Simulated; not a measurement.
# Sb2Ag2Mg2As, a composed functional: a self-consistent calculation at fixed positions

Program: an electronic-structure code (development build), plane waves with its own PAW datasets. The cell is a crystal's, with a point defect. It was generated, and needn't be a real material.

## Input

Lengths are in Å, energies in eV and positions fractional. Keys for the starting density, mixing and convergence are left out.

```yaml
crystal:
  lattice:
    - [4.674044, -0.092706, 0.009485]
    - [-0.092706, 4.588447, -0.030157]
    - [0.014785, -0.047008, 7.080758]
  atoms:
    - { symbol: Sb, position: [0.287076, 0.216981, 0.72381] }
    - { symbol: Sb, position: [0.734554, 0.75203, 0.279504] }
    - { symbol: Ag, position: [0.699158, 0.291159, 0.004638] }
    - { symbol: Ag, position: [0.243745, 0.775084, 0.965053] }
    - { symbol: Mg, position: [0.252118, 0.255482, 0.327719] }
    - { symbol: Mg, position: [0.709109, 0.774222, 0.689874] }
    - { symbol: As, position: [0.191598, 0.7409, 0.502253] }
kpoints:
  mp_grid: { grid: [4, 4, 3], shift: [0.0, 0.0, 0.5] }
magnetization:
  spin_polarized: false
scf:
  occupations: { method: cold, width: 0.1428 }
  lower_state_search: "off"
hamiltonian:
  pseudopotentials: { kind: paw }
  xc: { exchange: pbe, correlation: lda }
basis:
  ecutwfc: 420
```

## Result

- Free energy: -37136.2601 eV per cell, -5305.1800 eV per atom (its zero depends on the PAW datasets)
- Energy extrapolated to zero smearing: -37136.2578 eV per cell
- Valence electrons: 103
- k-points at the start of the run: 26
- Spin: not polarised

Electrons near each atom are the smooth valence density's integral over a sphere (radii in Å: Sb 1.40, Ag 1.40, Mg 1.40, As 1.40). The spheres may overlap, only waves up to 11 Å⁻¹ are summed, and the values aren't ionic charges.

| Atom | Electrons |
|---|---|
| Sb 1 | 13.28 |
| Sb 2 | 13.19 |
| Ag 3 | 18.06 |
| Ag 4 | 18.08 |
| Mg 5 | 8.94 |
| Mg 6 | 8.96 |
| As 7 | 14.34 |

Long-wave Fourier components of the smooth valence density, as its integral over the cell times exp(-iG·r), in electrons:

| h k l | d, Å | Re | Im |
|---|---|---|---|
| 0 0 1 | 7.080 | 8.47 | 3.98 |
| 1 0 0 | 4.671 | -5.96 | -12.5 |
| 0 1 0 | 4.585 | 1.25 | 12.9 |
| 1 0 1 | 3.906 | 3.74 | 8.33 |
| 1 0 -1 | 3.892 | -17.5 | 14.0 |
| 0 1 -1 | 3.872 | -4.52 | -15.1 |
| 0 1 1 | 3.826 | 1.40 | -7.10 |
| 0 0 2 | 3.540 | 9.26 | 6.34 |
| 1 -1 0 | 3.340 | -2.46 | -13.4 |
| 1 1 0 | 3.209 | 2.77 | 2.64 |
| 1 -1 1 | 3.035 | -19.3 | -10.5 |
| 1 -1 -1 | 3.006 | -24.4 | -3.41 |
| 1 1 -1 | 2.930 | 24.0 | -6.66 |
| 1 1 1 | 2.915 | 24.6 | -2.55 |

This state isn't known to be the ground state.
